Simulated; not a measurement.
# MnSrO3, PBE +U with spin-orbit coupling: a self-consistent calculation at fixed positions

Program: an electronic-structure code (development build), plane waves with its own PAW datasets. The cell is a known structure type with other elements put in, at an estimated volume. It was generated, and needn't be a real material.

## Input

Lengths are in Å, energies in eV and positions fractional. Keys for the starting density, mixing and convergence are left out.

```yaml
crystal:
  lattice:
    - [4.062974, 0.0, 0.0]
    - [0.0, 4.062974, 0.0]
    - [0.0, 0.0, 4.062974]
  atoms:
    - { symbol: Mn, position: [0.0, 0.0, 0.0], spin: 4.5, spin_axis: [-0.9282, -0.3623, 0.08468] }
    - { symbol: Sr, position: [0.5, 0.5, 0.5] }
    - { symbol: O, position: [0.5, 0.0, 0.0] }
    - { symbol: O, position: [0.0, 0.5, 0.0] }
    - { symbol: O, position: [0.0, 0.0, 0.5] }
kpoints:
  mp_grid: { grid: [5, 5, 5], shift: [0.0, 0.0, 0.0] }
magnetization:
  noncollinear: true
  spin_orbit: true
scf:
  occupations: { method: fermi_dirac }
hamiltonian:
  pseudopotentials: { kind: paw_fr }
  xc: pbe
  hubbard:
    projectors: all-electron-ortho-atomic
    sites: [{ species: Mn, l: d, u_eff: 1.3 }]
basis:
  ecutwfc: 420
```

## Result

- Free energy: -9148.3444 eV per cell, -1829.6689 eV per atom (its zero depends on the PAW datasets)
- Energy extrapolated to zero smearing: -9148.2971 eV per cell
- Valence electrons: 43
- k-points at the start of the run: 63
- Spin: spinor wavefunctions
- Total spin moment of the cell: about (-3.3, -1.3, 0.3) μB

Electrons near each atom are the smooth valence density's integral over a sphere (radii in Å: Mn 1.40, Sr 1.40, O 0.95). The spheres may overlap, only waves up to 11 Å⁻¹ are summed, and the values aren't ionic charges. The spin moments are the program's own, under a smooth weight round each atom that overlaps its neighbours', so an atom can show some of a neighbour's spin and they needn't add up to the total.

| Atom | Electrons | Spin moment (x, y, z), μB |
|---|---|---|
| Mn 1 | 14.70 | -2.84, -1.11, 0.26 |
| Sr 2 | 7.97 | -0.01, 0.00, 0.00 |
| O 3 | 5.58 | -0.24, -0.10, 0.02 |
| O 4 | 5.58 | -0.24, -0.10, 0.02 |
| O 5 | 5.58 | -0.24, -0.10, 0.02 |

Eigenvalues of the Hubbard occupation matrices (spin and orbital together):

- Mn 1 3d: 0.14 0.14 0.14 0.25 0.25 0.60 0.60 0.99 0.99 0.99

Long-wave Fourier components of the smooth valence density, as its integral over the cell times exp(-iG·r), in electrons:

| h k l | d, Å | Re | Im |
|---|---|---|---|
| 0 0 1 | 4.063 | 10.8 | 0.00 |
| 0 1 0 | 4.063 | 10.8 | 0.00 |
| 1 0 0 | 4.063 | 10.8 | 0.00 |
| 0 1 1 | 2.873 | 9.91 | 0.00 |
| 0 1 -1 | 2.873 | 9.91 | 0.00 |
| 1 0 1 | 2.873 | 9.91 | 0.00 |
| 1 0 -1 | 2.873 | 9.91 | 0.00 |
| 1 1 0 | 2.873 | 9.91 | 0.00 |
| 1 -1 0 | 2.873 | 9.91 | 0.00 |
| 1 1 1 | 2.346 | -5.56 | 0.00 |
| 1 1 -1 | 2.346 | -5.56 | 0.00 |
| 1 -1 1 | 2.346 | -5.56 | 0.00 |
| 1 -1 -1 | 2.346 | -5.56 | 0.00 |
| 0 0 2 | 2.031 | 19.1 | 0.00 |

This state isn't known to be the ground state.
